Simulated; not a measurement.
# LuFe4Al8, PBE: a self-consistent calculation at fixed positions

Program: an electronic-structure code (development build), plane waves with its own PAW datasets. The cell is a crystal's, with a point defect. It was generated, and needn't be a real material.

## Input

Lengths are in Å, energies in eV and positions fractional. Keys for the starting density, mixing and convergence are left out.

```yaml
crystal:
  lattice:
    - [0.002572, 0.002402, 5.167272]
    - [4.563643, -4.477543, 2.583783]
    - [4.527322, 4.443793, -2.579335]
  atoms:
    - { symbol: Lu, position: [0.00045, 0.9995, 0.99174] }
    - { symbol: Fe, position: [0.496315, 0.779275, 0.776351] }
    - { symbol: Al, position: [0.272625, 0.225201, 0.782213] }
    - { symbol: Al, position: [0.49031, 0.220147, 0.225718] }
    - { symbol: Al, position: [0.729353, 0.78202, 0.222543] }
    - { symbol: Al, position: [0.990879, 0.341268, 0.337339] }
    - { symbol: Al, position: [0.341067, 0.663145, 0.337954] }
    - { symbol: Al, position: [0.008084, 0.64749, 0.66171] }
    - { symbol: Al, position: [0.661012, 0.334624, 0.659997] }
    - { symbol: Fe, position: [0.506119, 0.003148, 0.505699] }
    - { symbol: Al, position: [0.503141, 0.502536, 0.996998] }
    - { symbol: Fe, position: [0.991527, 0.999327, 0.501941] }
    - { symbol: Fe, position: [0.990188, 0.489666, 0.995636] }
kpoints:
  mp_grid: { grid: [4, 3, 3], shift: [0.5, 0.0, 0.5] }
magnetization:
  spin_polarized: false
scf:
  occupations: { method: fermi_dirac }
  lower_state_search: "off"
hamiltonian:
  pseudopotentials: { kind: paw }
  xc: pbe
basis:
  ecutwfc: 420
```

## Result

- Free energy: -36956.9684 eV per cell, -2842.8437 eV per atom (its zero depends on the PAW datasets)
- Energy extrapolated to zero smearing: -36956.7100 eV per cell
- Valence electrons: 113
- k-points at the start of the run: 18
- Spin: not polarised

Electrons near each atom are the smooth valence density's integral over a sphere (radii in Å: Lu 1.40, Fe 1.40, Al 1.40). The spheres may overlap, only waves up to 11 Å⁻¹ are summed, and the values aren't ionic charges.

| Atom | Electrons |
|---|---|
| Lu 1 | 22.79 |
| Fe 2 | 15.56 |
| Al 3 | 2.25 |
| Al 4 | 2.27 |
| Al 5 | 2.21 |
| Al 6 | 2.13 |
| Al 7 | 2.06 |
| Al 8 | 2.09 |
| Al 9 | 2.14 |
| Fe 10 | 15.72 |
| Al 11 | 2.42 |
| Fe 12 | 15.73 |
| Fe 13 | 15.81 |

Long-wave Fourier components of the smooth valence density, as its integral over the cell times exp(-iG·r), in electrons:

| h k l | d, Å | Re | Im |
|---|---|---|---|
| 0 1 0 | 6.392 | 34.5 | 11.2 |
| 0 0 1 | 6.345 | 9.01 | 14.8 |
| 0 1 1 | 4.545 | -31.5 | 4.82 |
| 1 1 0 | 4.494 | 4.41 | -12.2 |
| 1 0 -1 | 4.490 | 28.4 | 10.3 |
| 1 0 0 | 4.473 | 18.7 | 1.67 |
| 1 1 -1 | 4.470 | -5.86 | -3.88 |
| 0 1 -1 | 4.462 | -7.95 | -1.96 |
| 0 2 0 | 3.196 | 39.9 | 5.32 |
| 1 2 0 | 3.194 | 39.1 | 0.33 |
| 1 -1 -1 | 3.193 | 16.9 | 3.00 |
| 1 1 1 | 3.184 | 16.9 | -6.14 |
| 1 0 -2 | 3.180 | 39.0 | 2.76 |
| 0 0 2 | 3.172 | 39.5 | 5.14 |

This state isn't known to be the ground state.
